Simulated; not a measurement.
# Pb2Ti2O6, PBE +U: a self-consistent calculation at fixed positions

Program: an electronic-structure code (development build), plane waves with its own PAW datasets. The cell matches entry 2107525 of the Crystallography Open Database, at 1.010 times its volume per atom.

## Input

Lengths are in Å, energies in eV and positions fractional. Keys for the starting density, mixing and convergence are left out.

```yaml
crystal:
  lattice:
    - [3.94763109, 0.0, 0.0]
    - [0.0, 7.89526219, 0.0]
    - [0.0, 0.0, 4.08250021]
  atoms:
    - { symbol: Pb, position: [0.0, 0.0, 0.0] }
    - { symbol: Pb, position: [0.0, 0.5, 0.0] }
    - { symbol: Ti, position: [0.5, 0.25, 0.5284] }
    - { symbol: Ti, position: [0.5, 0.75, 0.5284] }
    - { symbol: O, position: [0.5, 0.25, 0.084] }
    - { symbol: O, position: [0.5, 0.75, 0.084] }
    - { symbol: O, position: [0.5, 0.0, 0.582] }
    - { symbol: O, position: [0.5, 0.5, 0.582] }
    - { symbol: O, position: [0.0, 0.25, 0.582] }
    - { symbol: O, position: [0.0, 0.75, 0.582] }
kpoints:
  mp_grid: { grid: [5, 3, 5], shift: [0.5, 0.5, 0.0] }
magnetization:
  spin_polarized: true
scf:
  occupations: { method: fermi_dirac }
hamiltonian:
  pseudopotentials: { kind: paw }
  xc: pbe
  hubbard:
    projectors: all-electron-ortho-atomic
    sites:
      - { species: Ti, l: d, u_eff: 3.04 }
      - { species: O, l: p, u_eff: 5.97 }
basis:
  ecutwfc: 420
```

## Result

- Free energy: -32204.9717 eV per cell, -3220.4972 eV per atom (its zero depends on the PAW datasets)
- Energy extrapolated to zero smearing: -32204.9717 eV per cell
- Valence electrons: 88
- k-points at the start of the run: 18
- Spin: collinear, with every site's spin moment under 0.01 μB

Electrons near each atom are the smooth valence density's integral over a sphere (radii in Å: Pb 1.40, Ti 1.40, O 0.95). The spheres may overlap, only waves up to 11 Å⁻¹ are summed, and the values aren't ionic charges.

| Atom | Electrons |
|---|---|
| Pb 1 | 11.73 |
| Pb 2 | 11.73 |
| Ti 3 | 11.69 |
| Ti 4 | 11.69 |
| O 5 | 5.79 |
| O 6 | 5.79 |
| O 7 | 5.79 |
| O 8 | 5.79 |
| O 9 | 5.79 |
| O 10 | 5.79 |

Long-wave Fourier components of the smooth valence density, as its integral over the cell times exp(-iG·r), in electrons:

| h k l | d, Å | Re | Im |
|---|---|---|---|
| 0 0 1 | 4.082 | -7.10 | 8.02 |
| 0 2 0 | 3.948 | -8.61 | 0.00 |
| 1 0 0 | 3.948 | -8.61 | 0.00 |
| 0 2 1 | 2.838 | 19.6 | 2.06 |
| 0 2 -1 | 2.838 | 19.6 | -2.06 |
| 1 0 1 | 2.838 | 19.6 | 2.06 |
| 1 0 -1 | 2.838 | 19.6 | -2.06 |
| 1 2 0 | 2.791 | 18.3 | 0.00 |
| 1 -2 0 | 2.791 | 18.3 | 0.00 |
| 1 2 1 | 2.304 | 19.0 | -9.08 |
| 1 2 -1 | 2.304 | 19.0 | 9.08 |
| 1 -2 1 | 2.304 | 19.0 | -9.08 |
| 1 -2 -1 | 2.304 | 19.0 | 9.08 |
| 0 0 2 | 2.041 | 27.6 | -19.9 |

This state isn't known to be the ground state.
